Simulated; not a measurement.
# Cl2CdCu, a composed functional: a self-consistent calculation at fixed positions

Program: an electronic-structure code (development build), plane waves with its own PAW datasets. The cell is a known structure type with other elements put in, then strained and with its atoms displaced. It was generated, and needn't be a real material.

## Input

Lengths are in Å, energies in eV and positions fractional. Keys for the starting density, mixing and convergence are left out.

```yaml
crystal:
  lattice:
    - [3.392911, -0.043427, 0.08064]
    - [1.613107, 6.172146, -0.040741]
    - [1.788384, -0.110406, 3.661942]
  atoms:
    - { symbol: Cl, position: [0.358907, 0.209193, 0.981389] }
    - { symbol: Cl, position: [0.581178, 0.736723, 0.082979] }
    - { symbol: Cd, position: [0.986492, 0.503069, 0.489123] }
    - { symbol: Cu, position: [0.939711, 0.989929, 0.009], spin: 1.0 }
kpoints:
  mp_grid: { grid: [4, 2, 3], shift: [0, 0, 0] }
magnetization:
  spin_polarized: true
scf:
  occupations: { method: fermi_dirac }
hamiltonian:
  pseudopotentials: { kind: paw }
  xc:
    exchange: pbe
    correlation: pbe
    exx: { coeff: 0.28, omega: 0.311 }
basis:
  ecutwfc: 420
```

## Result

The hybrid ran on the mesh above. Its free energy and density were then corrected to a 6×3×5 mesh, by adding the change that a PBE run showed between the two meshes.

- Free energy: -17043.4235 eV per cell, -4260.8559 eV per atom (its zero depends on the PAW datasets)
- Valence electrons: 53
- k-points at the start of the run: 14
- Spin: collinear
- Total spin moment of the cell: about -0.1 μB

Electrons near each atom are the smooth valence density's integral over a sphere (radii in Å: Cl 1.28, Cd 1.40, Cu 1.40). The spheres may overlap, only waves up to 11 Å⁻¹ are summed, and the values aren't ionic charges. The spin moments are the program's own, from other spheres that don't overlap.

| Atom | Electrons | Spin moment, μB |
|---|---|---|
| Cl 1 | 6.43 | -0.01 |
| Cl 2 | 6.41 | -0.02 |
| Cd 3 | 18.71 | -0.03 |
| Cu 4 | 18.91 | 0.00 |

Long-wave Fourier components of the smooth valence density, as its integral over the cell times exp(-iG·r), in electrons:

| h k l | d, Å | Re | Im |
|---|---|---|---|
| 0 1 0 | 6.189 | 0.73 | 1.60 |
| 0 0 1 | 3.617 | 8.83 | -3.56 |
| 0 1 -1 | 3.174 | 27.2 | -0.03 |
| 0 2 0 | 3.094 | 21.7 | -1.07 |
| 0 1 1 | 3.074 | 31.4 | 0.66 |
| 1 0 1 | 3.061 | -3.27 | 2.65 |
| 1 1 1 | 3.005 | 20.7 | 6.34 |
| 1 0 0 | 2.932 | 21.6 | 5.52 |
| 1 1 0 | 2.923 | -4.61 | 3.65 |
| 1 -1 1 | 2.540 | 28.9 | 4.72 |
| 1 2 1 | 2.447 | 2.23 | 5.02 |
| 1 -1 0 | 2.441 | 3.93 | 2.95 |
| 1 2 0 | 2.426 | 25.6 | 8.46 |
| 0 2 -1 | 2.395 | -2.37 | 1.16 |

This state isn't known to be the ground state.
